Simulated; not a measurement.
# Se4Ho2Li2, PBE +U: a self-consistent calculation at fixed positions

Program: an electronic-structure code (development build), plane waves with its own PAW datasets. The cell is a known structure type with other elements put in, at an estimated volume. It was generated, and needn't be a real material.

## Input

Lengths are in Å, energies in eV and positions fractional. Keys for the starting density, mixing and convergence are left out.

```yaml
crystal:
  lattice:
    - [3.99497745, 6.91949393, 0.0]
    - [-1.99748873, 3.45974696, 0.0]
    - [0.0, -2.30649798, 6.75464434]
  atoms:
    - { symbol: Se, position: [0.129, 0.258, 0.774], spin: 0.0 }
    - { symbol: Se, position: [0.629, 0.258, 0.774], spin: 0.0 }
    - { symbol: Se, position: [0.371, 0.742, 0.226], spin: 0.0 }
    - { symbol: Se, position: [0.871, 0.742, 0.226], spin: 0.0 }
    - { symbol: Ho, position: [0.0, 0.0, 0.0], spin: 4.0 }
    - { symbol: Ho, position: [0.5, 0.0, 0.0], spin: -4.0 }
    - { symbol: Li, position: [0.25, 0.5, 0.5], spin: 0.0 }
    - { symbol: Li, position: [0.75, 0.5, 0.5], spin: 0.0 }
kpoints:
  mp_grid: { grid: [3, 5, 3], shift: [0.0, 0.5, 0.5] }
magnetization:
  spin_polarized: true
scf:
  occupations: { method: gaussian, width: 0.0344 }
hamiltonian:
  pseudopotentials: { kind: paw }
  xc: pbe
  hubbard:
    projectors: atomic
    sites: [{ species: Ho, l: f, u: 4.68, j: 0.88 }]
basis:
  ecutwfc: 420
```

## Result

- Free energy: -44938.5378 eV per cell, -5617.3172 eV per atom (its zero depends on the PAW datasets)
- Energy extrapolated to zero smearing: -44938.5378 eV per cell
- Valence electrons: 112
- k-points at the start of the run: 23
- Spin: collinear
- Total spin moment of the cell: about 0.0 μB

Electrons near each atom are the smooth valence density's integral over a sphere (radii in Å: Se 1.40, Ho 1.40, Li 1.40). The spheres may overlap, only waves up to 11 Å⁻¹ are summed, and the values aren't ionic charges. The spin moments are the program's own, from other spheres that don't overlap.

| Atom | Electrons | Spin moment, μB |
|---|---|---|
| Se 1 | 15.17 | 0.00 |
| Se 2 | 15.17 | 0.00 |
| Se 3 | 15.17 | 0.00 |
| Se 4 | 15.17 | 0.00 |
| Ho 5 | 18.84 | 3.98 |
| Ho 6 | 18.84 | -3.98 |
| Li 7 | 2.35 | 0.00 |
| Li 8 | 2.35 | 0.00 |

Long-wave Fourier components of the smooth valence density, as its integral over the cell times exp(-iG·r), in electrons:

| h k l | d, Å | Re | Im |
|---|---|---|---|
| 0 0 1 | 6.755 | 41.2 | 0.00 |
| 2 0 0 | 3.410 | 22.8 | 0.00 |
| 0 1 0 | 3.410 | 22.8 | 0.00 |
| 2 1 -1 | 3.410 | 22.8 | 0.00 |
| 0 0 2 | 3.377 | -12.2 | 0.00 |
| 2 0 -1 | 3.274 | -14.0 | 0.00 |
| 0 1 -1 | 3.274 | -14.0 | 0.00 |
| 2 1 0 | 3.274 | -14.0 | 0.00 |
| 2 0 1 | 2.857 | 70.8 | 0.00 |
| 0 1 1 | 2.857 | 70.8 | 0.00 |
| 2 1 -2 | 2.857 | 70.8 | 0.00 |
| 2 0 -2 | 2.631 | 10.9 | 0.00 |
| 2 1 1 | 2.631 | 10.9 | 0.00 |
| 0 1 -2 | 2.631 | 10.9 | 0.00 |

This state isn't known to be the ground state. An open f shell has many self-consistent states, and a run often ends in a higher one.
